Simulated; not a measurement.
# Li4As4, a composed functional: a self-consistent calculation at fixed positions

Program: an electronic-structure code (development build), plane waves with its own PAW datasets. The cell is a crystal's, with a point defect. It was generated, and needn't be a real material.

## Input

Lengths are in Å, energies in eV and positions fractional. Keys for the starting density, mixing and convergence are left out.

```yaml
crystal:
  lattice:
    - [-2.739828, 5.032784, 2.68485]
    - [2.660078, -2.641858, 5.540882]
    - [2.596732, 2.471578, -0.053467]
  atoms:
    - { symbol: Li, position: [0.258473, 0.380617, 0.863997] }
    - { symbol: As, position: [0.252966, 0.884735, 0.377697] }
    - { symbol: Li, position: [0.75714, 0.129851, 0.63123] }
    - { symbol: Li, position: [0.749381, 0.631722, 0.106544] }
    - { symbol: As, position: [0.001614, 0.0022, 0.006069] }
    - { symbol: As, position: [0.001784, 0.504388, 0.490762] }
    - { symbol: As, position: [0.500684, 0.739211, 0.748489] }
    - { symbol: Li, position: [0.499531, 0.24553, 0.26838] }
kpoints:
  mp_grid: { grid: [3, 3, 5], shift: [0.0, 0.0, 0.0] }
magnetization:
  spin_polarized: false
scf:
  occupations: { method: fermi_dirac, width: 0.1431 }
  lower_state_search: "off"
hamiltonian:
  pseudopotentials: { kind: paw }
  xc: { exchange: r2scan, correlation: pbe }
basis:
  ecutwfc: 500
```

## Result

- Free energy: -20276.9221 eV per cell, -2534.6153 eV per atom (its zero depends on the PAW datasets)
- Energy extrapolated to zero smearing: -20276.8397 eV per cell
- Valence electrons: 72
- k-points at the start of the run: 23
- Spin: not polarised

Electrons near each atom are the smooth valence density's integral over a sphere (radii in Å: Li 1.40, As 1.40). The spheres may overlap, only waves up to 11 Å⁻¹ are summed, and the values aren't ionic charges.

| Atom | Electrons |
|---|---|
| Li 1 | 2.77 |
| As 2 | 14.01 |
| Li 3 | 2.71 |
| Li 4 | 2.89 |
| As 5 | 14.03 |
| As 6 | 13.89 |
| As 7 | 14.00 |
| Li 8 | 2.48 |

Long-wave Fourier components of the smooth valence density, as its integral over the cell times exp(-iG·r), in electrons:

| h k l | d, Å | Re | Im |
|---|---|---|---|
| 0 1 0 | 6.625 | 7.38 | 18.6 |
| 1 0 0 | 6.101 | 10.8 | -11.1 |
| 1 -1 0 | 4.836 | -5.83 | 2.80 |
| 1 1 0 | 4.205 | 6.88 | -17.3 |
| 0 0 1 | 3.488 | -6.60 | 2.20 |
| 1 0 1 | 3.384 | -5.88 | -3.20 |
| 0 2 0 | 3.312 | 10.3 | 6.16 |
| 0 1 1 | 3.133 | 7.75 | -9.28 |
| 1 -2 0 | 3.098 | 16.7 | -2.26 |
| 1 -1 1 | 3.067 | 8.19 | 9.72 |
| 2 0 0 | 3.050 | 16.5 | 0.27 |
| 0 1 -1 | 3.042 | 16.6 | 1.24 |
| 1 1 1 | 2.962 | 16.3 | 1.28 |
| 2 -1 0 | 2.930 | -6.75 | -2.59 |

This state isn't known to be the ground state.
